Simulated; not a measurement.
# O10Sr2CsTa3, r2SCAN: a self-consistent calculation at fixed positions

Program: an electronic-structure code (development build), plane waves with its own PAW datasets. The cell is strained, with displaced atoms. It was generated, and needn't be a real material.

## Input

Lengths are in Å, energies in eV and positions fractional. Keys for the starting density, mixing and convergence are left out.

```yaml
crystal:
  lattice:
    - [3.88220658, -0.00820382, 0.04482139]
    - [-0.00820382, 3.86738601, 0.05612634]
    - [0.17859466, 0.2236402, 15.36934565]
  atoms:
    - { symbol: O, position: [0.01249051, 0.45283019, 0.2565727] }
    - { symbol: O, position: [0.47787755, 0.97004463, 0.25777201] }
    - { symbol: O, position: [0.01782437, 0.50238386, 0.74014669] }
    - { symbol: O, position: [0.48526945, 0.00083571, 0.74042768] }
    - { symbol: Sr, position: [0.52463931, 0.47795332, 0.14703832] }
    - { symbol: Sr, position: [0.50827826, 0.50224165, 0.85616073] }
    - { symbol: O, position: [0.98725979, 0.01300413, 0.4042128] }
    - { symbol: O, position: [0.97966429, 0.03386723, 0.59852357] }
    - { symbol: Cs, position: [0.48888484, 0.50564368, 0.49517999] }
    - { symbol: Ta, position: [0.02327307, 0.00368703, 0.28655536] }
    - { symbol: Ta, position: [0.01488589, 0.99343219, 0.71988967] }
    - { symbol: O, position: [0.00769127, 0.99760327, 0.12228974] }
    - { symbol: O, position: [0.99493479, 0.98024604, 0.8637377] }
    - { symbol: O, position: [0.98596972, 0.49268409, 0.00048094] }
    - { symbol: O, position: [0.48039034, 0.99223982, 0.01023512] }
    - { symbol: Ta, position: [0.98293113, 0.97981709, 0.99811592] }
kpoints:
  mp_grid: { grid: [5, 5, 2], shift: [0.5, 0.0, 0.5] }
magnetization:
  spin_polarized: false
scf:
  occupations: { method: cold, width: 0.0461 }
  lower_state_search: "off"
hamiltonian:
  pseudopotentials: { kind: paw }
  xc: r2scan
basis:
  ecutwfc: 500
```

## Result

- Free energy: -48338.1595 eV per cell, -3021.1350 eV per atom (its zero depends on the PAW datasets)
- Energy extrapolated to zero smearing: -48338.1595 eV per cell
- Valence electrons: 128
- k-points at the start of the run: 25
- Spin: not polarised

Electrons near each atom are the smooth valence density's integral over a sphere (radii in Å: O 0.95, Sr 1.40, Cs 1.40, Ta 1.40). The spheres may overlap, only waves up to 11 Å⁻¹ are summed, and the values aren't ionic charges.

| Atom | Electrons |
|---|---|
| O 1 | 5.92 |
| O 2 | 5.89 |
| O 3 | 5.88 |
| O 4 | 5.88 |
| Sr 5 | 8.07 |
| Sr 6 | 8.07 |
| O 7 | 5.72 |
| O 8 | 5.68 |
| Cs 9 | 6.70 |
| Ta 10 | 12.41 |
| Ta 11 | 12.11 |
| O 12 | 5.79 |
| O 13 | 5.76 |
| O 14 | 5.90 |
| O 15 | 5.87 |
| Ta 16 | 12.19 |

Long-wave Fourier components of the smooth valence density, as the integral over the cell of the density times exp(-iG·r), in electrons:

| h k l | d, Å | Re | Im |
|---|---|---|---|
| 0 0 1 | 15.361 | 19.4 | -0.04 |
| 0 0 2 | 7.681 | -14.4 | 0.26 |
| 0 0 3 | 5.120 | 10.7 | -2.73 |
| 1 0 0 | 3.881 | 28.6 | -1.54 |
| 0 1 0 | 3.866 | 28.6 | -0.70 |
| 0 0 4 | 3.840 | 25.0 | -1.80 |
| 1 0 1 | 3.784 | 0.13 | 2.32 |
| 0 1 1 | 3.775 | -1.36 | 2.28 |
| 1 0 -1 | 3.743 | 1.10 | 0.28 |
| 0 1 -1 | 3.724 | 2.34 | 2.00 |
| 1 0 2 | 3.497 | -3.85 | 4.91 |
| 0 1 2 | 3.494 | -6.42 | 0.91 |
| 1 0 -2 | 3.432 | -4.72 | 3.33 |
| 0 1 -2 | 3.414 | -2.80 | 1.28 |

This state isn't known to be the ground state.
